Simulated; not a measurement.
# Ca8S7, PBE: a self-consistent calculation at fixed positions

Program: an electronic-structure code (development build), plane waves with its own PAW datasets. The cell is a crystal's, with a point defect. It was generated, and needn't be a real material.

## Input

Lengths are in Å, energies in eV and positions fractional. Keys for the starting density, mixing and convergence are left out.

```yaml
crystal:
  lattice:
    - [0.0, 5.66792036, 5.66792036]
    - [5.66792036, 0.0, 5.66792036]
    - [5.66792036, 5.66792036, 0.0]
  atoms:
    - { symbol: Ca, position: [0.0, 0.0, 0.0] }
    - { symbol: Ca, position: [0.010728288, 0.010728288, 0.489271712], spin: 0.1667 }
    - { symbol: Ca, position: [0.010728288, 0.489271712, 0.010728288], spin: 0.1667 }
    - { symbol: Ca, position: [0.010728288, 0.489271712, 0.489271712], spin: 0.1667 }
    - { symbol: Ca, position: [0.489271712, 0.010728288, 0.010728288], spin: 0.1667 }
    - { symbol: Ca, position: [0.489271712, 0.010728288, 0.489271712], spin: 0.1667 }
    - { symbol: Ca, position: [0.489271712, 0.489271712, 0.010728288], spin: 0.1667 }
    - { symbol: Ca, position: [0.5, 0.5, 0.5] }
    - { symbol: S, position: [0.25, 0.25, 0.25] }
    - { symbol: S, position: [0.25, 0.25, 0.75] }
    - { symbol: S, position: [0.25, 0.75, 0.25] }
    - { symbol: S, position: [0.25, 0.75, 0.75] }
    - { symbol: S, position: [0.75, 0.25, 0.25] }
    - { symbol: S, position: [0.75, 0.25, 0.75] }
    - { symbol: S, position: [0.75, 0.75, 0.25] }
kpoints:
  mp_grid: { grid: [3, 3, 3], shift: [0.0, 0.0, 0.0] }
magnetization:
  spin_polarized: true
scf:
  occupations: { method: gaussian, width: 0.031 }
hamiltonian:
  pseudopotentials: { kind: paw }
  xc: pbe
basis:
  ecutwfc: 420
total_charge: 1
```

## Result

- Free energy: -20886.9540 eV per cell, -1392.4636 eV per atom (its zero depends on the PAW datasets)
- Energy extrapolated to zero smearing: -20886.9540 eV per cell
- Valence electrons: 121
- k-points at the start of the run: 4
- Spin: collinear
- Total spin moment of the cell: about 1.0 μB

Electrons near each atom are the smooth valence density's integral over a sphere (radii in Å: Ca 1.40, S 1.32). The spheres may overlap, only waves up to 11 Å⁻¹ are summed, and the values aren't ionic charges. The spin moments are the program's own, from other spheres that don't overlap.

| Atom | Electrons | Spin moment, μB |
|---|---|---|
| Ca 1 | 8.46 | 0.00 |
| Ca 2 | 8.45 | 0.02 |
| Ca 3 | 8.45 | 0.02 |
| Ca 4 | 8.45 | 0.02 |
| Ca 5 | 8.45 | 0.02 |
| Ca 6 | 8.45 | 0.02 |
| Ca 7 | 8.45 | 0.02 |
| Ca 8 | 8.46 | 0.00 |
| S 9 | 5.48 | 0.00 |
| S 10 | 5.38 | 0.01 |
| S 11 | 5.38 | 0.01 |
| S 12 | 5.38 | 0.01 |
| S 13 | 5.38 | 0.01 |
| S 14 | 5.38 | 0.01 |
| S 15 | 5.38 | 0.01 |

Long-wave Fourier components of the smooth valence density, as its integral over the cell times exp(-iG·r), in electrons:

| h k l | d, Å | Re | Im |
|---|---|---|---|
| 0 0 1 | 6.545 | 0.00 | -8.60 |
| 0 1 0 | 6.545 | 0.00 | -8.60 |
| 1 0 0 | 6.545 | 0.00 | -8.60 |
| 1 1 1 | 6.545 | 0.00 | 8.60 |
| 0 1 1 | 5.668 | 4.90 | 0.00 |
| 1 0 1 | 5.668 | 4.90 | 0.00 |
| 1 1 0 | 5.668 | 4.90 | 0.00 |
| 0 1 -1 | 4.008 | -3.66 | 0.00 |
| 1 0 -1 | 4.008 | -3.66 | 0.00 |
| 1 1 2 | 4.008 | -3.66 | 0.00 |
| 1 2 1 | 4.008 | -3.66 | 0.00 |
| 1 -1 0 | 4.008 | -3.66 | 0.00 |
| 2 1 1 | 4.008 | -3.66 | 0.00 |
| 0 1 2 | 3.418 | 0.00 | 2.44 |

This state isn't known to be the ground state.
